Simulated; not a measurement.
# PdRb2Br6, a composed functional: a self-consistent calculation at fixed positions

Program: an electronic-structure code (development build), plane waves with its own PAW datasets. The cell is a slab in vacuum. It was generated, and needn't be a real material.

## Input

Lengths are in Å, energies in eV and positions fractional. Keys for the starting density, mixing and convergence are left out.

```yaml
crystal:
  lattice:
    - [6.953915, 0.0, 0.0]
    - [3.38625, 6.082352, 0.0]
    - [0.0, 0.0, 21.24040988]
  atoms:
    - { symbol: Pd, position: [0.065414, 0.031162, 0.4001806] }
    - { symbol: Rb, position: [0.360062, 0.375153, 0.4618057] }
    - { symbol: Rb, position: [0.005036, 0.042695, 0.5998194] }
    - { symbol: Br, position: [0.362756, 0.880981, 0.46417598] }
    - { symbol: Br, position: [0.506421, 0.534151, 0.5951141] }
    - { symbol: Br, position: [0.01036, 0.55653, 0.59209692] }
    - { symbol: Br, position: [0.863097, 0.887421, 0.46774435] }
    - { symbol: Br, position: [0.86202, 0.363573, 0.46469263] }
    - { symbol: Br, position: [0.497176, 0.050437, 0.59861555] }
kpoints:
  mp_grid: { grid: [3, 3, 1], shift: [0.5, 0.0, 0.0] }
magnetization:
  spin_polarized: false
scf:
  occupations: { method: fermi_dirac }
  lower_state_search: "off"
hamiltonian:
  pseudopotentials: { kind: paw }
  xc: { exchange: { rpw86: 0.44, pbe: 0.56 }, correlation: lyp }
efield:
  axis: 3
  dipole_correction: true
  amplitude: -0.179
basis:
  ecutwfc: 420
```

## Result

- Free energy: -30350.4975 eV per cell, -3372.2775 eV per atom (its zero depends on the PAW datasets)
- Energy extrapolated to zero smearing: -30350.3381 eV per cell
- Valence electrons: 78
- k-points at the start of the run: 5
- Spin: not polarised

Electrons near each atom are the smooth valence density's integral over a sphere (radii in Å: Pd 1.40, Rb 1.40, Br 1.40). The spheres may overlap, only waves up to 11 Å⁻¹ are summed, and the values aren't ionic charges.

| Atom | Electrons |
|---|---|
| Pd 1 | 17.24 |
| Rb 2 | 7.45 |
| Rb 3 | 7.45 |
| Br 4 | 6.16 |
| Br 5 | 5.89 |
| Br 6 | 5.90 |
| Br 7 | 6.01 |
| Br 8 | 6.03 |
| Br 9 | 5.90 |

Long-wave Fourier components of the smooth valence density, as its integral over the cell times exp(-iG·r), in electrons:

| h k l | d, Å | Re | Im |
|---|---|---|---|
| 0 0 1 | 21.240 | -67.3 | -0.03 |
| 0 0 2 | 10.620 | 40.3 | 2.18 |
| 0 0 3 | 7.080 | -8.62 | -6.77 |
| 0 1 0 | 6.082 | 16.6 | -5.27 |
| 1 0 0 | 6.076 | 15.1 | -7.91 |
| 1 1 0 | 5.998 | 15.0 | -7.10 |
| 0 1 1 | 5.847 | -15.1 | -3.37 |
| 0 1 -1 | 5.847 | -11.2 | 12.3 |
| 1 0 1 | 5.841 | -15.9 | -0.94 |
| 1 0 -1 | 5.841 | -8.27 | 14.0 |
| 1 1 1 | 5.772 | -17.3 | -1.21 |
| 1 1 -1 | 5.772 | -6.88 | 12.0 |
| 0 0 4 | 5.310 | -15.4 | 12.1 |
| 0 1 2 | 5.278 | 7.60 | 10.1 |

This state isn't known to be the ground state.
